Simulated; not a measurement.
# Pt2As2O10, a composed functional: a self-consistent calculation at fixed positions

Program: an electronic-structure code (development build), plane waves with its own PAW datasets. The cell is a slab in vacuum. It was generated, and needn't be a real material.

## Input

Lengths are in Å, energies in eV and positions fractional. Keys for the starting density, mixing and convergence are left out.

```yaml
crystal:
  lattice:
    - [7.502608, 0.0, 0.0]
    - [3.764191, 6.442806, 0.0]
    - [0.0, 0.0, 20.37897994]
  atoms:
    - { symbol: Pt, position: [0.492399, 0.653916, 0.43893656] }
    - { symbol: Pt, position: [0.995359, 0.940983, 0.53523404] }
    - { symbol: As, position: [0.757643, 0.412185, 0.58290356] }
    - { symbol: As, position: [0.274159, 0.413436, 0.4897372] }
    - { symbol: O, position: [0.256404, 0.872046, 0.48864048] }
    - { symbol: O, position: [0.751039, 0.97569, 0.58029409] }
    - { symbol: O, position: [0.582865, 0.888672, 0.41709644] }
    - { symbol: O, position: [0.082743, 0.610528, 0.51240402] }
    - { symbol: O, position: [0.857422, 0.003774, 0.44485579] }
    - { symbol: O, position: [0.350238, 0.229122, 0.53276345] }
    - { symbol: O, position: [0.712367, 0.51444, 0.51374881] }
    - { symbol: O, position: [0.222064, 0.341661, 0.42050115] }
    - { symbol: O, position: [0.948715, 0.215377, 0.54606419] }
    - { symbol: O, position: [0.447234, 0.429304, 0.44832162] }
kpoints:
  mp_grid: { grid: [3, 3, 1], shift: [0.5, 0.0, 0.0] }
magnetization:
  spin_polarized: false
scf:
  occupations: { method: gaussian, width: 0.0118 }
  lower_state_search: "off"
hamiltonian:
  pseudopotentials: { kind: paw }
  xc: { exchange: rpw86, correlation: pbe }
efield:
  axis: 3
  dipole_correction: true
basis:
  ecutwfc: 420
```

## Result

- Free energy: -40679.2861 eV per cell, -2905.6633 eV per atom (its zero depends on the PAW datasets)
- Energy extrapolated to zero smearing: -40679.2851 eV per cell
- Valence electrons: 126
- k-points at the start of the run: 5
- Spin: not polarised

Electrons near each atom are the smooth valence density's integral over a sphere (radii in Å: Pt 1.40, As 1.40, O 0.95). The spheres may overlap, only waves up to 11 Å⁻¹ are summed, and the values aren't ionic charges.

| Atom | Electrons |
|---|---|
| Pt 1 | 16.90 |
| Pt 2 | 17.08 |
| As 3 | 15.91 |
| As 4 | 19.17 |
| O 5 | 5.52 |
| O 6 | 5.37 |
| O 7 | 5.19 |
| O 8 | 5.95 |
| O 9 | 5.26 |
| O 10 | 5.95 |
| O 11 | 5.88 |
| O 12 | 5.63 |
| O 13 | 5.87 |
| O 14 | 5.89 |

Long-wave Fourier components of the smooth valence density, as its integral over the cell times exp(-iG·r), in electrons:

| h k l | d, Å | Re | Im |
|---|---|---|---|
| 0 0 1 | 20.379 | -118 | 0.16 |
| 0 0 2 | 10.190 | 95.0 | -0.18 |
| 0 0 3 | 6.793 | -64.0 | 0.11 |
| 1 1 0 | 6.489 | 21.5 | 3.02 |
| 1 0 0 | 6.478 | -1.66 | -0.48 |
| 0 1 0 | 6.443 | -13.4 | -1.18 |
| 1 1 1 | 6.183 | -18.7 | 0.80 |
| 1 1 -1 | 6.183 | -22.2 | -8.96 |
| 1 0 1 | 6.174 | -10.5 | 15.8 |
| 1 0 -1 | 6.174 | 11.6 | -10.4 |
| 0 1 1 | 6.143 | 20.0 | 3.62 |
| 0 1 -1 | 6.143 | 5.06 | -1.86 |
| 1 1 2 | 5.473 | 14.6 | -1.19 |
| 1 1 -2 | 5.473 | 20.4 | 14.9 |

This state isn't known to be the ground state.
